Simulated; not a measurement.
# Ti2Ni2, a composed functional: a self-consistent calculation at fixed positions

Program: an electronic-structure code (development build), plane waves with its own PAW datasets. The cell is a known structure type with other elements put in, then strained and with its atoms displaced. It was generated, and needn't be a real material.

## Input

Lengths are in Å, energies in eV and positions fractional. Keys for the starting density, mixing and convergence are left out.

```yaml
crystal:
  lattice:
    - [3.088357, 1.877542, -0.001203]
    - [3.092626, -1.884582, -0.002754]
    - [0.8817, -1.884656, -6.282051]
  atoms:
    - { symbol: Ti, position: [0.236962, 0.496416, 0.741925] }
    - { symbol: Ti, position: [0.741094, 0.518249, 0.234138] }
    - { symbol: Ni, position: [0.003837, 0.02384, 0.984853] }
    - { symbol: Ni, position: [0.503722, 0.013291, 0.477213] }
kpoints:
  mp_grid: { grid: [4, 4, 2], shift: [0, 0, 0] }
magnetization:
  spin_polarized: false
scf:
  occupations: { method: fermi_dirac, width: 0.0701 }
hamiltonian:
  pseudopotentials: { kind: paw }
  xc: { preset: r2scan0, exx: 0.051 }
basis:
  ecutwfc: 500
```

## Result

The hybrid ran on the mesh above. Its free energy and density were then corrected to a 6×6×3 mesh, by adding the change that an r2SCAN run showed between the two meshes.

- Free energy: -16695.8924 eV per cell, -4173.9731 eV per atom (its zero depends on the PAW datasets)
- Valence electrons: 60
- k-points at the start of the run: 20
- Spin: not polarised

Electrons near each atom are the smooth valence density's integral over a sphere (radii in Å: Ti 1.40, Ni 1.38). The spheres may overlap, only waves up to 11 Å⁻¹ are summed, and the values aren't ionic charges.

| Atom | Electrons |
|---|---|
| Ti 1 | 10.56 |
| Ti 2 | 10.60 |
| Ni 3 | 17.64 |
| Ni 4 | 17.59 |

Long-wave Fourier components of the smooth valence density, as its integral over the cell times exp(-iG·r), in electrons:

| h k l | d, Å | Re | Im |
|---|---|---|---|
| 0 0 1 | 6.281 | 0.61 | -0.77 |
| 0 1 1 | 3.165 | 0.66 | -1.58 |
| 1 0 0 | 3.158 | 0.19 | 0.01 |
| 0 0 2 | 3.140 | 12.4 | 4.38 |
| 1 1 0 | 3.060 | -1.31 | -0.95 |
| 0 1 0 | 3.055 | 12.8 | -2.55 |
| 1 0 -1 | 3.051 | 12.7 | -3.87 |
| 1 1 1 | 2.916 | 12.9 | -1.97 |
| 0 1 2 | 2.642 | 37.9 | 4.42 |
| 1 0 1 | 2.637 | 37.9 | 4.25 |
| 1 1 -1 | 2.612 | 37.0 | -7.16 |
| 0 1 -1 | 2.461 | -1.17 | -0.09 |
| 1 0 -2 | 2.459 | -0.45 | 1.18 |
| 1 1 2 | 2.362 | 0.55 | -1.86 |

This state isn't known to be the ground state.
